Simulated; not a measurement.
# S8Cd4Hg2, a composed functional: a self-consistent calculation at fixed positions

Program: an electronic-structure code (development build), plane waves with its own PAW datasets. The cell is a known structure type with other elements put in, then strained and with its atoms displaced. It was generated, and needn't be a real material.

## Input

Lengths are in Å, energies in eV and positions fractional. Keys for the starting density, mixing and convergence are left out.

```yaml
crystal:
  lattice:
    - [0.030583, 5.557155, 5.514186]
    - [5.573694, 0.134244, 5.410526]
    - [5.71577, 5.595572, -0.007833]
  atoms:
    - { symbol: S, position: [0.371203, 0.378397, 0.383904] }
    - { symbol: S, position: [0.376098, 0.883107, 0.868485] }
    - { symbol: S, position: [0.369241, 0.375039, 0.875857] }
    - { symbol: S, position: [0.881714, 0.370821, 0.871934] }
    - { symbol: S, position: [0.858852, 0.381511, 0.377764] }
    - { symbol: S, position: [0.859898, 0.882739, 0.874837] }
    - { symbol: S, position: [0.379818, 0.871865, 0.372733] }
    - { symbol: S, position: [0.876188, 0.874801, 0.37694] }
    - { symbol: Cd, position: [0.634593, 0.620243, 0.62105] }
    - { symbol: Cd, position: [0.12551, 0.627978, 0.624398] }
    - { symbol: Cd, position: [0.639555, 0.626132, 0.109654] }
    - { symbol: Cd, position: [0.61881, 0.130556, 0.618193] }
    - { symbol: Hg, position: [0.000917, 0.001914, 0.994882] }
    - { symbol: Hg, position: [0.249856, 0.248997, 0.252435] }
kpoints:
  mp_grid: { grid: [3, 3, 3], shift: [0.5, 0.5, 0.0] }
magnetization:
  spin_polarized: false
scf:
  occupations: { method: cold, width: 0.0892 }
  lower_state_search: "off"
hamiltonian:
  pseudopotentials: { kind: paw }
  xc:
    exchange: { pbe: { weight: 1.0, kappa: 0.898, mu: 0.2337 } }
    correlation: pbe
basis:
  ecutwfc: 420
```

## Result

- Free energy: -67995.1100 eV per cell, -4856.7936 eV per atom (its zero depends on the PAW datasets)
- Energy extrapolated to zero smearing: -67995.1117 eV per cell
- Valence electrons: 168
- k-points at the start of the run: 14
- Spin: not polarised

Electrons near each atom are the smooth valence density's integral over a sphere (radii in Å: S 1.32, Cd 1.40, Hg 1.40). The spheres may overlap, only waves up to 11 Å⁻¹ are summed, and the values aren't ionic charges.

| Atom | Electrons |
|---|---|
| S 1 | 5.20 |
| S 2 | 5.22 |
| S 3 | 5.19 |
| S 4 | 5.30 |
| S 5 | 5.21 |
| S 6 | 5.22 |
| S 7 | 5.24 |
| S 8 | 5.20 |
| Cd 9 | 18.57 |
| Cd 10 | 18.59 |
| Cd 11 | 18.59 |
| Cd 12 | 18.62 |
| Hg 13 | 18.79 |
| Hg 14 | 18.73 |

Long-wave Fourier components of the smooth valence density, as its integral over the cell times exp(-iG·r), in electrons:

| h k l | d, Å | Re | Im |
|---|---|---|---|
| 0 0 1 | 6.459 | -8.19 | 9.10 |
| 1 1 1 | 6.449 | -7.91 | -8.60 |
| 1 0 0 | 6.404 | -6.70 | 9.33 |
| 0 1 0 | 6.244 | -7.93 | 6.83 |
| 0 1 1 | 5.627 | 0.21 | 0.43 |
| 1 0 1 | 5.507 | 1.19 | 0.77 |
| 1 1 0 | 5.465 | -2.41 | -0.32 |
| 1 1 2 | 3.998 | 29.9 | 0.34 |
| 1 0 -1 | 3.961 | 29.9 | 1.12 |
| 2 1 1 | 3.914 | 29.5 | 0.28 |
| 1 2 1 | 3.881 | 29.4 | -1.37 |
| 1 -1 0 | 3.875 | 29.3 | -3.53 |
| 0 1 -1 | 3.845 | 29.4 | 1.60 |
| 0 1 2 | 3.421 | 31.9 | 36.5 |

This state isn't known to be the ground state.
